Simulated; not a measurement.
# PbTiO3, PBE: a self-consistent calculation at fixed positions

Program: an electronic-structure code (development build), plane waves with its own PAW datasets. The cell is strained, with displaced atoms. It was generated, and needn't be a real material.

## Input

Lengths are in Å, energies in eV and positions fractional. Keys for the starting density, mixing and convergence are left out.

```yaml
crystal:
  lattice:
    - [3.89345, 0.008643, -0.042575]
    - [0.008643, 4.115429, 0.017441]
    - [-0.042575, 0.017441, 3.891415]
  atoms:
    - { symbol: Pb, position: [0.020053, 0.994274, 0.954232] }
    - { symbol: Ti, position: [0.488883, 0.491335, 0.476959] }
    - { symbol: O, position: [0.030642, 0.536061, 0.50283] }
    - { symbol: O, position: [0.47092, 0.014927, 0.479] }
    - { symbol: O, position: [0.519557, 0.46155, 0.973235] }
kpoints:
  mp_grid: { grid: [5, 5, 5], shift: [0.0, 0.5, 0.0] }
magnetization:
  spin_polarized: true
  magnetic_field: 309.7
scf:
  occupations: { method: fermi_dirac }
hamiltonian:
  pseudopotentials: { kind: paw }
  xc: pbe
basis:
  ecutwfc: 420
```

## Result

- Free energy: -16112.0671 eV per cell, -3222.4134 eV per atom (its zero depends on the PAW datasets)
- Energy extrapolated to zero smearing: -16112.0671 eV per cell
- Valence electrons: 44
- k-points at the start of the run: 63
- Spin: collinear, with every site's spin moment under 0.01 μB

Electrons near each atom are the smooth valence density's integral over a sphere (radii in Å: Pb 1.40, Ti 1.40, O 0.95). The spheres may overlap, only waves up to 11 Å⁻¹ are summed, and the values aren't ionic charges.

| Atom | Electrons |
|---|---|
| Pb 1 | 11.80 |
| Ti 2 | 11.98 |
| O 3 | 5.73 |
| O 4 | 5.66 |
| O 5 | 5.70 |

Long-wave Fourier components of the smooth valence density, as the integral over the cell of the density times exp(-iG·r), in electrons:

| h k l | d, Å | Re | Im |
|---|---|---|---|
| 0 1 0 | 4.115 | -4.09 | -0.71 |
| 1 0 0 | 3.893 | -4.40 | -3.05 |
| 0 0 1 | 3.891 | -4.66 | 1.66 |
| 0 1 1 | 2.840 | 9.26 | 0.64 |
| 1 1 0 | 2.834 | 9.81 | 2.17 |
| 1 -1 0 | 2.822 | 9.26 | -3.87 |
| 0 1 -1 | 2.815 | 9.23 | -2.57 |
| 1 0 -1 | 2.783 | 8.98 | -1.01 |
| 1 0 1 | 2.722 | 8.76 | 4.51 |
| 1 -1 -1 | 2.308 | 9.60 | -2.76 |
| 1 1 -1 | 2.302 | 9.91 | -3.65 |
| 1 1 1 | 2.280 | 9.98 | -0.20 |
| 1 -1 1 | 2.261 | 10.0 | 0.54 |
| 0 2 0 | 2.058 | 18.2 | 0.35 |

This state isn't known to be the ground state.
